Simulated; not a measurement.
# NaSnAg2Se4, r2SCAN: a self-consistent calculation at fixed positions

Program: an electronic-structure code (development build), plane waves with its own PAW datasets. The cell is a known structure type with other elements put in, at an estimated volume. It was generated, and needn't be a real material.

## Input

Lengths are in Å, energies in eV and positions fractional. Keys for the starting density, mixing and convergence are left out.

```yaml
crystal:
  lattice:
    - [0.0, 6.050185, 0.0]
    - [6.050185, 0.0, 0.0]
    - [3.025093, 3.025093, -5.776135]
  atoms:
    - { symbol: Na, position: [0.0, 0.0, 0.0] }
    - { symbol: Sn, position: [0.5, 0.5, 0.0] }
    - { symbol: Ag, position: [0.25, 0.75, 0.5] }
    - { symbol: Ag, position: [0.75, 0.25, 0.5] }
    - { symbol: Se, position: [0.377, 0.377, 0.736] }
    - { symbol: Se, position: [0.623, 0.113, 0.264] }
    - { symbol: Se, position: [0.887, 0.887, 0.736] }
    - { symbol: Se, position: [0.113, 0.623, 0.264] }
kpoints:
  mp_grid: { grid: [4, 4, 3], shift: [0.0, 0.0, 0.0] }
magnetization:
  spin_polarized: false
scf:
  occupations: { method: fermi_dirac }
  lower_state_search: "off"
hamiltonian:
  pseudopotentials: { kind: paw }
  xc: r2scan
basis:
  ecutwfc: 500
```

## Result

- Free energy: -44650.4241 eV per cell, -5581.3030 eV per atom (its zero depends on the PAW datasets)
- Energy extrapolated to zero smearing: -44650.3505 eV per cell
- Valence electrons: 125
- k-points at the start of the run: 17
- Spin: not polarised

Electrons near each atom are the smooth valence density's integral over a sphere (radii in Å: Na 1.40, Sn 1.40, Ag 1.40, Se 1.40). The spheres may overlap, only waves up to 11 Å⁻¹ are summed, and the values aren't ionic charges.

| Atom | Electrons |
|---|---|
| Na 1 | 8.57 |
| Sn 2 | 12.11 |
| Ag 3 | 18.19 |
| Ag 4 | 18.19 |
| Se 5 | 15.10 |
| Se 6 | 15.10 |
| Se 7 | 15.10 |
| Se 8 | 15.10 |

Long-wave Fourier components of the smooth valence density, as its integral over the cell times exp(-iG·r), in electrons:

| h k l | d, Å | Re | Im |
|---|---|---|---|
| 0 0 1 | 5.776 | -18.9 | 0.00 |
| 0 1 0 | 5.360 | -2.18 | 0.00 |
| 1 0 0 | 5.360 | -2.18 | 0.00 |
| 0 1 1 | 5.360 | -2.18 | 0.00 |
| 1 0 1 | 5.360 | -2.18 | 0.00 |
| 1 -1 0 | 4.278 | -12.9 | 0.00 |
| 1 1 1 | 4.278 | -12.9 | 0.00 |
| 1 -1 1 | 3.438 | 43.5 | 47.0 |
| 1 -1 -1 | 3.438 | 43.5 | -47.0 |
| 1 1 0 | 3.438 | 43.5 | 47.0 |
| 1 1 2 | 3.438 | 43.5 | -47.0 |
| 0 1 -1 | 3.249 | -2.73 | 0.00 |
| 1 0 -1 | 3.249 | -2.73 | 0.00 |
| 0 1 2 | 3.249 | -2.73 | 0.00 |

This state isn't known to be the ground state.
